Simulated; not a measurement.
# SiSc3B, r2SCAN: a self-consistent calculation at fixed positions

Program: an electronic-structure code (development build), plane waves with its own PAW datasets. The cell is a known structure type with other elements put in, then strained and with its atoms displaced. It was generated, and needn't be a real material.

## Input

Lengths are in Å, energies in eV and positions fractional. Keys for the starting density, mixing and convergence are left out.

```yaml
crystal:
  lattice:
    - [4.375159, -0.006952, -0.008327]
    - [-0.006952, 4.323085, 0.002829]
    - [-0.008327, 0.002829, 4.396866]
  atoms:
    - { symbol: Si, position: [0.030717, 0.98272, 0.019116] }
    - { symbol: Sc, position: [0.027294, 0.518605, 0.521728] }
    - { symbol: Sc, position: [0.499867, 0.012718, 0.47986] }
    - { symbol: Sc, position: [0.500789, 0.450857, 0.004803] }
    - { symbol: B, position: [0.508195, 0.499788, 0.495922] }
kpoints:
  mp_grid: { grid: [4, 4, 4], shift: [0.5, 0.5, 0.0] }
magnetization:
  spin_polarized: false
scf:
  occupations: { method: fermi_dirac, width: 0.1061 }
  lower_state_search: "off"
hamiltonian:
  pseudopotentials: { kind: paw }
  xc: r2scan
basis:
  ecutwfc: 500
```

## Result

- Free energy: -7219.1884 eV per cell, -1443.8377 eV per atom (its zero depends on the PAW datasets)
- Energy extrapolated to zero smearing: -7219.1704 eV per cell
- Valence electrons: 40
- k-points at the start of the run: 32
- Spin: not polarised

Electrons near each atom are the smooth valence density's integral over a sphere (radii in Å: Si 1.40, Sc 1.40, B 1.15). The spheres may overlap, only waves up to 11 Å⁻¹ are summed, and the values aren't ionic charges.

| Atom | Electrons |
|---|---|
| Si 1 | 3.24 |
| Sc 2 | 9.85 |
| Sc 3 | 9.90 |
| Sc 4 | 9.83 |
| B 5 | 3.32 |

Long-wave Fourier components of the smooth valence density, as its integral over the cell times exp(-iG·r), in electrons:

| h k l | d, Å | Re | Im |
|---|---|---|---|
| 0 0 1 | 4.397 | -8.16 | -0.53 |
| 1 0 0 | 4.375 | -8.43 | -1.73 |
| 0 1 0 | 4.323 | -7.83 | -1.96 |
| 1 0 -1 | 3.107 | -3.57 | -0.96 |
| 1 0 1 | 3.095 | -3.34 | 2.60 |
| 0 1 1 | 3.085 | -3.49 | -3.64 |
| 0 1 -1 | 3.081 | -3.07 | -0.44 |
| 1 -1 0 | 3.080 | -3.87 | -2.61 |
| 1 1 0 | 3.070 | -3.57 | 4.10 |
| 1 -1 -1 | 2.527 | 15.3 | -1.32 |
| 1 1 -1 | 2.519 | 15.1 | -0.08 |
| 1 -1 1 | 2.518 | 14.9 | -1.91 |
| 1 1 1 | 2.515 | 14.8 | -0.62 |
| 0 0 2 | 2.198 | 14.3 | -0.34 |

This state isn't known to be the ground state.
